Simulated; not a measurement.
# OLu, a composed functional: a self-consistent calculation at fixed positions

Program: an electronic-structure code (development build), plane waves with its own PAW datasets. The system is an isolated atom, molecule or cluster in a periodic box.

## Input

Lengths are in Å, energies in eV and positions fractional. Keys for the starting density, mixing and convergence are left out.

```yaml
crystal:
  lattice:
    - [9.783697, 0.0, 0.0]
    - [0.0, 11.245175, 0.0]
    - [0.0, 0.0, 13.403694]
  atoms:
    - { symbol: O, position: [0.088061, 0.375653, 0.96885] }
    - { symbol: Lu, position: [0.990812, 0.469754, 0.102903] }
kpoints:
  mp_grid: { grid: [1, 1, 1], shift: [0.0, 0.0, 0.0] }
magnetization:
  spin_polarized: false
scf:
  occupations: { method: fermi_dirac }
  lower_state_search: "off"
hamiltonian:
  pseudopotentials: { kind: paw }
  xc: { exchange: r2scan, correlation: pbesol }
basis:
  ecutwfc: 500
```

## Result

- Free energy: -15319.8469 eV per cell, -7659.9234 eV per atom (its zero depends on the PAW datasets)
- Energy extrapolated to zero smearing: -15319.7624 eV per cell
- Valence electrons: 31
- k-points at the start of the run: 1
- Spin: not polarised

Electrons near each atom are the smooth valence density's integral over a sphere (radii in Å: O 0.95, Lu 1.40). The spheres may overlap, only waves up to 11 Å⁻¹ are summed, and the values aren't ionic charges.

| Atom | Electrons |
|---|---|
| O 1 | 5.39 |
| Lu 2 | 22.59 |

Long-wave Fourier components of the smooth valence density, as its integral over the cell times exp(-iG·r), in electrons:

| h k l | d, Å | Re | Im |
|---|---|---|---|
| 0 0 1 | 13.404 | 25.3 | -13.1 |
| 0 1 0 | 11.245 | -27.7 | -8.99 |
| 1 0 0 | 9.784 | 28.7 | -2.02 |
| 0 1 1 | 8.615 | -24.2 | 4.89 |
| 0 1 -1 | 8.615 | -20.7 | -20.6 |
| 1 0 1 | 7.902 | 24.8 | -14.9 |
| 1 0 -1 | 7.902 | 21.9 | 10.5 |
| 1 1 0 | 7.381 | -28.0 | -6.94 |
| 1 -1 0 | 7.381 | -23.8 | 9.02 |
| 0 0 2 | 6.702 | 11.7 | -19.0 |
| 1 1 1 | 6.466 | -26.0 | 6.12 |
| 1 1 -1 | 6.466 | -19.9 | -17.5 |
| 1 -1 1 | 6.466 | -18.3 | 21.1 |
| 1 -1 -1 | 6.466 | -19.4 | -4.73 |

This state isn't known to be the ground state.
